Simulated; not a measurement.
# Gd4Si4, PBE +U: a self-consistent calculation at fixed positions

Program: an electronic-structure code (development build), plane waves with its own PAW datasets. The cell matches entry 9007791 of the Crystallography Open Database, at 1.041 times its volume per atom.

## Input

Lengths are in Å, energies in eV and positions fractional. Keys for the starting density, mixing and convergence are left out.

```yaml
crystal:
  lattice:
    - [8.07996199, 0.0, 0.0]
    - [0.0, 3.9097571, 0.0]
    - [0.0, 0.0, 5.83017952]
  atoms:
    - { symbol: Gd, position: [0.1791, 0.25, 0.3857], spin: 7.0 }
    - { symbol: Gd, position: [0.3209, 0.75, 0.8857], spin: 7.0 }
    - { symbol: Gd, position: [0.6791, 0.25, 0.1143], spin: 7.0 }
    - { symbol: Gd, position: [0.8209, 0.75, 0.6143], spin: 7.0 }
    - { symbol: Si, position: [0.5371, 0.25, 0.6269], spin: 0.0 }
    - { symbol: Si, position: [0.9629, 0.75, 0.1269], spin: 0.0 }
    - { symbol: Si, position: [0.0371, 0.25, 0.8731], spin: 0.0 }
    - { symbol: Si, position: [0.4629, 0.75, 0.3731], spin: 0.0 }
kpoints:
  mp_grid: { grid: [3, 5, 3], shift: [0.0, 0.0, 0.0] }
magnetization:
  spin_polarized: true
scf:
  occupations: { method: fermi_dirac }
hamiltonian:
  pseudopotentials: { kind: paw }
  xc: pbe
  hubbard:
    projectors: all-electron-ortho-atomic
    sites: [{ species: Gd, l: f, u_eff: 2.28 }]
basis:
  ecutwfc: 420
```

## Result

- Free energy: -39878.2795 eV per cell, -4984.7849 eV per atom (its zero depends on the PAW datasets)
- Energy extrapolated to zero smearing: -39878.1933 eV per cell
- Valence electrons: 88
- k-points at the start of the run: 12
- Spin: collinear
- Total spin moment of the cell: about 29.3 μB

Electrons near each atom are the smooth valence density's integral over a sphere (radii in Å: Gd 1.40, Si 1.40). The spheres may overlap, only waves up to 11 Å⁻¹ are summed, and the values aren't ionic charges. The spin moments are the program's own, from other spheres that don't overlap.

| Atom | Electrons | Spin moment, μB |
|---|---|---|
| Gd 1 | 15.71 | 7.11 |
| Gd 2 | 15.71 | 7.11 |
| Gd 3 | 15.71 | 7.11 |
| Gd 4 | 15.71 | 7.11 |
| Si 5 | 3.37 | -0.04 |
| Si 6 | 3.37 | -0.04 |
| Si 7 | 3.37 | -0.04 |
| Si 8 | 3.37 | -0.04 |

Long-wave Fourier components of the smooth valence density, as its integral over the cell times exp(-iG·r), in electrons:

| h k l | d, Å | Re | Im |
|---|---|---|---|
| 1 0 1 | 4.728 | -11.5 | 0.00 |
| 1 0 -1 | 4.728 | -11.5 | 0.00 |
| 2 0 0 | 4.040 | -25.1 | 0.00 |
| 2 0 1 | 3.321 | -21.2 | 0.00 |
| 2 0 -1 | 3.321 | 21.2 | 0.00 |
| 0 1 1 | 3.247 | -25.1 | 0.00 |
| 0 1 -1 | 3.247 | 25.1 | 0.00 |
| 1 1 1 | 3.013 | 27.5 | 0.00 |
| 1 1 -1 | 3.013 | 27.5 | 0.00 |
| 1 -1 1 | 3.013 | -27.5 | 0.00 |
| 1 -1 -1 | 3.013 | -27.5 | 0.00 |
| 0 0 2 | 2.915 | 5.10 | 0.00 |
| 2 1 0 | 2.809 | -31.9 | 0.00 |
| 2 -1 0 | 2.809 | 31.9 | 0.00 |

This state isn't known to be the ground state.
